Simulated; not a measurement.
# Ga3MoHo2, r2SCAN +U: a self-consistent calculation at fixed positions

Program: an electronic-structure code (development build), plane waves with its own PAW datasets. The cell is a crystal's, with a point defect. It was generated, and needn't be a real material.

## Input

Lengths are in Å, energies in eV and positions fractional. Keys for the starting density, mixing and convergence are left out.

```yaml
crystal:
  lattice:
    - [0.049731, 3.576561, -0.005713]
    - [6.157091, -1.701289, 0.126766]
    - [2.106247, 0.040275, -5.81264]
  atoms:
    - { symbol: Ga, position: [0.738633, 0.494935, 0.730938] }
    - { symbol: Ga, position: [0.235005, 0.5063, 0.265362] }
    - { symbol: Ga, position: [0.986438, 0.996644, 0.008485] }
    - { symbol: Mo, position: [0.831977, 0.695711, 0.331627] }
    - { symbol: Ho, position: [0.387883, 0.781746, 0.828005] }
    - { symbol: Ho, position: [0.590834, 0.222336, 0.170264] }
kpoints:
  mp_grid: { grid: [5, 3, 3], shift: [0.5, 0.0, 0.0] }
magnetization:
  spin_polarized: false
scf:
  occupations: { method: fermi_dirac }
hamiltonian:
  pseudopotentials: { kind: paw }
  xc: r2scan
  hubbard:
    projectors: all-electron-ortho-atomic
    sites:
      - { species: Ho, l: f, u_eff: 3.47 }
      - { species: Mo, l: d, u_eff: 1.72 }
basis:
  ecutwfc: 500
```

## Result

- Free energy: -38985.9195 eV per cell, -6497.6532 eV per atom (its zero depends on the PAW datasets)
- Energy extrapolated to zero smearing: -38985.7803 eV per cell
- Valence electrons: 95
- k-points at the start of the run: 23
- Spin: not polarised

Electrons near each atom are the smooth valence density's integral over a sphere (radii in Å: Ga 1.40, Mo 1.40, Ho 1.40). The spheres may overlap, only waves up to 11 Å⁻¹ are summed, and the values aren't ionic charges.

| Atom | Electrons |
|---|---|
| Ga 1 | 12.25 |
| Ga 2 | 12.89 |
| Ga 3 | 12.62 |
| Mo 4 | 13.10 |
| Ho 5 | 19.05 |
| Ho 6 | 19.08 |

Eigenvalues of the Hubbard occupation matrices (for one spin):

- Mo 4 4d: 0.42 0.51 0.57 0.65 0.68
- Ho 5 4f: 0.01 0.19 0.99 0.99 1.00 1.00 1.00
- Ho 6 4f: 0.01 0.17 0.99 0.99 1.00 1.00 1.00

Long-wave Fourier components of the smooth valence density, as its integral over the cell times exp(-iG·r), in electrons:

| h k l | d, Å | Re | Im |
|---|---|---|---|
| 0 0 1 | 5.854 | 20.7 | -11.0 |
| 0 1 0 | 5.853 | -8.93 | 11.4 |
| 0 1 1 | 5.025 | -1.49 | -2.03 |
| 0 1 -1 | 3.600 | 34.1 | -6.75 |
| 1 0 0 | 3.444 | -9.10 | 7.00 |
| 1 -1 0 | 3.396 | -6.66 | -7.76 |
| 1 0 1 | 3.105 | -1.13 | -8.00 |
| 1 -1 -1 | 3.058 | 0.39 | 7.58 |
| 0 1 2 | 3.038 | -3.29 | -6.49 |
| 0 2 1 | 3.037 | -16.1 | 7.89 |
| 0 0 2 | 2.927 | -27.1 | 4.79 |
| 0 2 0 | 2.926 | -3.69 | -3.84 |
| 1 0 -1 | 2.848 | -4.69 | 1.05 |
| 1 -1 1 | 2.829 | -5.32 | -1.72 |

This state isn't known to be the ground state.
